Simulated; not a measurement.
# SbRhMn, PBE with spin-orbit coupling: a self-consistent calculation at fixed positions

Program: an electronic-structure code (development build), plane waves with its own PAW datasets. The cell matches entry 1538780 of the Crystallography Open Database, at 1.047 times its volume per atom.

## Input

Lengths are in Å, energies in eV and positions fractional. Keys for the starting density, mixing and convergence are left out.

```yaml
crystal:
  lattice:
    - [0.0, 3.119469, 3.119469]
    - [3.119469, 0.0, 3.119469]
    - [3.119469, 3.119469, 0.0]
  atoms:
    - { symbol: Sb, position: [0.0, 0.0, 0.0] }
    - { symbol: Rh, position: [0.25, 0.25, 0.25], spin: 1, spin_axis: [-0.55301, -0.18869, 0.81153] }
    - { symbol: Mn, position: [0.5, 0.5, 0.5], spin: 4.5, spin_axis: [0.22585, 0.59155, -0.77399] }
kpoints:
  mp_grid: { grid: [5, 5, 5], shift: [0.0, 0.0, 0.0] }
magnetization:
  noncollinear: true
  spin_orbit: true
scf:
  occupations: { method: fermi_dirac }
hamiltonian:
  pseudopotentials: { kind: paw_fr }
  xc: pbe
basis:
  ecutwfc: 420
```

## Result

- Free energy: -16791.2555 eV per cell, -5597.0852 eV per atom (its zero depends on the PAW datasets)
- Energy extrapolated to zero smearing: -16791.2276 eV per cell
- Valence electrons: 47
- k-points at the start of the run: 125
- Spin: spinor wavefunctions
- Total spin moment of the cell: about (0.8, 2.1, -2.8) μB

Electrons near each atom are the smooth valence density's integral over a sphere (radii in Å: Sb 1.40, Rh 1.40, Mn 1.40). The spheres may overlap, only waves up to 11 Å⁻¹ are summed, and the values aren't ionic charges. The spin moments are the program's own, under a smooth weight round each atom that overlaps its neighbours', so an atom can show some of a neighbour's spin and they needn't add up to the total.

| Atom | Electrons | Spin moment (x, y, z), μB |
|---|---|---|
| Sb 1 | 13.17 | -0.02, -0.05, 0.06 |
| Rh 2 | 16.37 | -0.01, -0.03, 0.04 |
| Mn 3 | 14.07 | 0.78, 2.07, -2.70 |

Long-wave Fourier components of the smooth valence density, as its integral over the cell times exp(-iG·r), in electrons:

| h k l | d, Å | Re | Im |
|---|---|---|---|
| 0 0 1 | 3.602 | -1.26 | -12.2 |
| 0 1 0 | 3.602 | -1.26 | -12.2 |
| 1 0 0 | 3.602 | -1.26 | -12.2 |
| 1 1 1 | 3.602 | -1.26 | 12.2 |
| 0 1 1 | 3.119 | 8.62 | 0.00 |
| 1 0 1 | 3.119 | 8.62 | 0.00 |
| 1 1 0 | 3.119 | 8.62 | 0.00 |
| 0 1 -1 | 2.206 | 22.4 | 0.00 |
| 1 0 -1 | 2.206 | 22.4 | 0.00 |
| 1 1 2 | 2.206 | 22.4 | 0.00 |
| 1 2 1 | 2.206 | 22.4 | 0.00 |
| 1 -1 0 | 2.206 | 22.4 | 0.00 |
| 2 1 1 | 2.206 | 22.4 | 0.00 |
| 0 1 2 | 1.881 | -1.66 | 5.94 |

This state isn't known to be the ground state.
